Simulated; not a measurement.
# Cd2N2Y4, PBE: a self-consistent calculation at fixed positions

Program: an electronic-structure code (development build), plane waves with its own PAW datasets. The cell is a known structure type with other elements put in, at an estimated volume. It was generated, and needn't be a real material.

## Input

Lengths are in Å, energies in eV and positions fractional. Keys for the starting density, mixing and convergence are left out.

```yaml
crystal:
  lattice:
    - [1.798324, 3.114785, 0.0]
    - [-1.798324, 3.114785, 0.0]
    - [0.0, 0.0, 20.577228]
  atoms:
    - { symbol: Cd, position: [0.3333, 0.3334, 0.75] }
    - { symbol: Cd, position: [0.6666, 0.6667, 0.25] }
    - { symbol: "N", position: [0.0, 0.0, 0.0] }
    - { symbol: "N", position: [0.0, 0.0, 0.5] }
    - { symbol: "Y", position: [0.3333, 0.3334, 0.0826] }
    - { symbol: "Y", position: [0.6666, 0.6667, 0.5826] }
    - { symbol: "Y", position: [0.3333, 0.3334, 0.4174] }
    - { symbol: "Y", position: [0.6667, 0.6667, 0.9174] }
kpoints:
  mp_grid: { grid: [6, 6, 1], shift: [0.0, 0.0, 0.0] }
magnetization:
  spin_polarized: false
scf:
  occupations: { method: methfessel_paxton, width: 0.0251 }
  lower_state_search: "off"
hamiltonian:
  pseudopotentials: { kind: paw }
  xc: pbe
basis:
  ecutwfc: 420
```

## Result

- Free energy: -32674.1385 eV per cell, -4084.2673 eV per atom (its zero depends on the PAW datasets)
- Energy extrapolated to zero smearing: -32674.1378 eV per cell
- Valence electrons: 94
- k-points at the start of the run: 20
- Spin: not polarised

Electrons near each atom are the smooth valence density's integral over a sphere (radii in Å: Cd 1.40, N 1.02, Y 1.40). The spheres may overlap, only waves up to 11 Å⁻¹ are summed, and the values aren't ionic charges.

| Atom | Electrons |
|---|---|
| Cd 1 | 18.54 |
| Cd 2 | 18.54 |
| N 3 | 4.56 |
| N 4 | 4.56 |
| Y 5 | 8.72 |
| Y 6 | 8.72 |
| Y 7 | 8.72 |
| Y 8 | 8.72 |

Long-wave Fourier components of the smooth valence density, as its integral over the cell times exp(-iG·r), in electrons:

| h k l | d, Å | Re | Im |
|---|---|---|---|
| 0 0 2 | 10.289 | -8.06 | 0.00 |
| 0 0 4 | 5.144 | 27.9 | 0.00 |
| 0 0 6 | 3.429 | -45.3 | 0.00 |
| 0 1 0 | 3.115 | -17.5 | 0.01 |
| 1 0 0 | 3.115 | -17.5 | -0.01 |
| 1 1 0 | 3.115 | -17.4 | 0.00 |
| 0 1 1 | 3.080 | 14.7 | 0.00 |
| 0 1 -1 | 3.080 | -14.7 | 0.00 |
| 1 0 1 | 3.080 | 14.7 | 0.01 |
| 1 0 -1 | 3.080 | -14.7 | 0.00 |
| 1 1 1 | 3.080 | -14.7 | 0.00 |
| 1 1 -1 | 3.080 | 14.7 | 0.00 |
| 0 1 2 | 2.981 | 15.0 | 0.00 |
| 0 1 -2 | 2.981 | 15.0 | 0.00 |

This state isn't known to be the ground state.
